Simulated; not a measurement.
# SrBi2O6, a composed functional: a self-consistent calculation at fixed positions

Program: an electronic-structure code (development build), plane waves with its own PAW datasets. The cell is strained, with displaced atoms. It was generated, and needn't be a real material.

## Input

Lengths are in Å, energies in eV and positions fractional. Keys for the starting density, mixing and convergence are left out.

```yaml
crystal:
  lattice:
    - [2.745392, 4.80352, 0.008521]
    - [-2.822688, 4.848146, -0.000489]
    - [0.008685, 0.004469, 5.324317]
  atoms:
    - { symbol: Sr, position: [0.000645, 0.008489, 0.990311] }
    - { symbol: Bi, position: [0.335477, 0.335694, 0.499221] }
    - { symbol: Bi, position: [0.665281, 0.6609, 0.487002] }
    - { symbol: O, position: [0.630062, 0.377109, 0.272903] }
    - { symbol: O, position: [0.999322, 0.618867, 0.275445] }
    - { symbol: O, position: [0.37217, 0.997174, 0.273531] }
    - { symbol: O, position: [0.9943, 0.371138, 0.724477] }
    - { symbol: O, position: [0.351616, 0.641376, 0.725743] }
    - { symbol: O, position: [0.632899, 0.996699, 0.72966] }
kpoints:
  mp_grid: { grid: [4, 4, 4], shift: [0.5, 0.0, 0.5] }
magnetization:
  spin_polarized: false
scf:
  occupations: { method: methfessel_paxton, width: 0.2937 }
  lower_state_search: "off"
hamiltonian:
  pseudopotentials: { kind: paw }
  xc: { exchange: r2scan, correlation: pbe }
basis:
  ecutwfc: 500
```

## Result

- Free energy: -31783.0423 eV per cell, -3531.4491 eV per atom (its zero depends on the PAW datasets)
- Energy extrapolated to zero smearing: -31783.0423 eV per cell
- Valence electrons: 76
- k-points at the start of the run: 32
- Spin: not polarised

Electrons near each atom are the smooth valence density's integral over a sphere (radii in Å: Sr 1.40, Bi 1.40, O 0.95). The spheres may overlap, only waves up to 11 Å⁻¹ are summed, and the values aren't ionic charges.

| Atom | Electrons |
|---|---|
| Sr 1 | 8.03 |
| Bi 2 | 12.96 |
| Bi 3 | 13.04 |
| O 4 | 5.72 |
| O 5 | 5.71 |
| O 6 | 5.68 |
| O 7 | 5.68 |
| O 8 | 5.67 |
| O 9 | 5.64 |

Long-wave Fourier components of the smooth valence density, as its integral over the cell times exp(-iG·r), in electrons:

| h k l | d, Å | Re | Im |
|---|---|---|---|
| 0 0 1 | 5.324 | -20.7 | -0.49 |
| 0 1 0 | 4.856 | -8.77 | -0.09 |
| 1 1 0 | 4.825 | -7.59 | -0.92 |
| 1 0 0 | 4.789 | -7.76 | -0.08 |
| 0 1 -1 | 3.592 | 15.5 | -1.65 |
| 0 1 1 | 3.584 | 16.0 | 1.15 |
| 1 1 1 | 3.579 | 13.3 | 0.88 |
| 1 1 -1 | 3.572 | 15.8 | -1.16 |
| 1 0 1 | 3.567 | 15.8 | 1.37 |
| 1 0 -1 | 3.554 | 14.2 | -1.17 |
| 1 2 0 | 2.805 | 6.64 | 0.01 |
| 1 -1 0 | 2.784 | 5.36 | 0.16 |
| 2 1 0 | 2.766 | 6.80 | -0.87 |
| 0 0 2 | 2.662 | -6.01 | 1.74 |

This state isn't known to be the ground state.
